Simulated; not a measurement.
# LaRu2Si2, PBEsol with spin-orbit coupling: a self-consistent calculation at fixed positions

Program: an electronic-structure code (development build), plane waves with its own PAW datasets. The cell matches entry 1538187 of the Crystallography Open Database, at 1.049 times its volume per atom.

## Input

Lengths are in Å, energies in eV and positions fractional. Keys for the starting density, mixing and convergence are left out.

```yaml
crystal:
  lattice:
    - [-2.14352543, 2.14352543, 5.05483083]
    - [2.14352543, -2.14352543, 5.05483083]
    - [2.14352543, 2.14352543, -5.05483083]
  atoms:
    - { symbol: La, position: [0.0, 0.0, 0.0] }
    - { symbol: Ru, position: [0.75, 0.25, 0.5], spin: 2, spin_axis: [0.36367, 0.36367, -0.8576] }
    - { symbol: Ru, position: [0.25, 0.75, 0.5], spin: 2, spin_axis: [0.36367, 0.36367, -0.8576] }
    - { symbol: Si, position: [0.375, 0.375, 0.0] }
    - { symbol: Si, position: [0.625, 0.625, 0.0] }
kpoints:
  mp_grid: { grid: [5, 5, 6], shift: [0.0, 0.0, 0.0] }
magnetization:
  noncollinear: true
  spin_orbit: true
scf:
  occupations: { method: fermi_dirac }
hamiltonian:
  pseudopotentials: { kind: paw_fr }
  xc: pbesol
basis:
  ecutwfc: 420
```

## Result

- Free energy: -19049.5866 eV per cell, -3809.9173 eV per atom (its zero depends on the PAW datasets)
- Energy extrapolated to zero smearing: -19049.5357 eV per cell
- Valence electrons: 51
- k-points at the start of the run: 48
- Spin: spinor wavefunctions, with every site's spin moment under 0.01 μB

Electrons near each atom are the smooth valence density's integral over a sphere (radii in Å: La 1.40, Ru 1.40, Si 1.40). The spheres may overlap, only waves up to 11 Å⁻¹ are summed, and the values aren't ionic charges.

| Atom | Electrons |
|---|---|
| La 1 | 8.20 |
| Ru 2 | 15.20 |
| Ru 3 | 15.20 |
| Si 4 | 3.65 |
| Si 5 | 3.65 |

Long-wave Fourier components of the smooth valence density, as its integral over the cell times exp(-iG·r), in electrons:

| h k l | d, Å | Re | Im |
|---|---|---|---|
| 1 1 -1 | 5.055 | -19.2 | 0.00 |
| 1 0 -1 | 3.947 | 3.17 | 0.00 |
| 0 1 0 | 3.947 | 3.17 | 0.00 |
| 0 1 -1 | 3.947 | 3.17 | 0.00 |
| 1 0 0 | 3.947 | 3.17 | 0.00 |
| 1 -1 0 | 3.031 | -13.2 | 0.00 |
| 0 0 1 | 3.031 | -13.2 | 0.00 |
| 1 2 -2 | 2.649 | 4.13 | 0.00 |
| 1 2 -1 | 2.649 | 4.13 | 0.00 |
| 2 1 -2 | 2.649 | 4.13 | 0.00 |
| 2 1 -1 | 2.649 | 4.13 | 0.00 |
| 0 2 -1 | 2.600 | 19.6 | 0.00 |
| 1 1 -2 | 2.600 | 19.6 | 0.00 |
| 2 0 -1 | 2.600 | 19.6 | 0.00 |

This state isn't known to be the ground state.
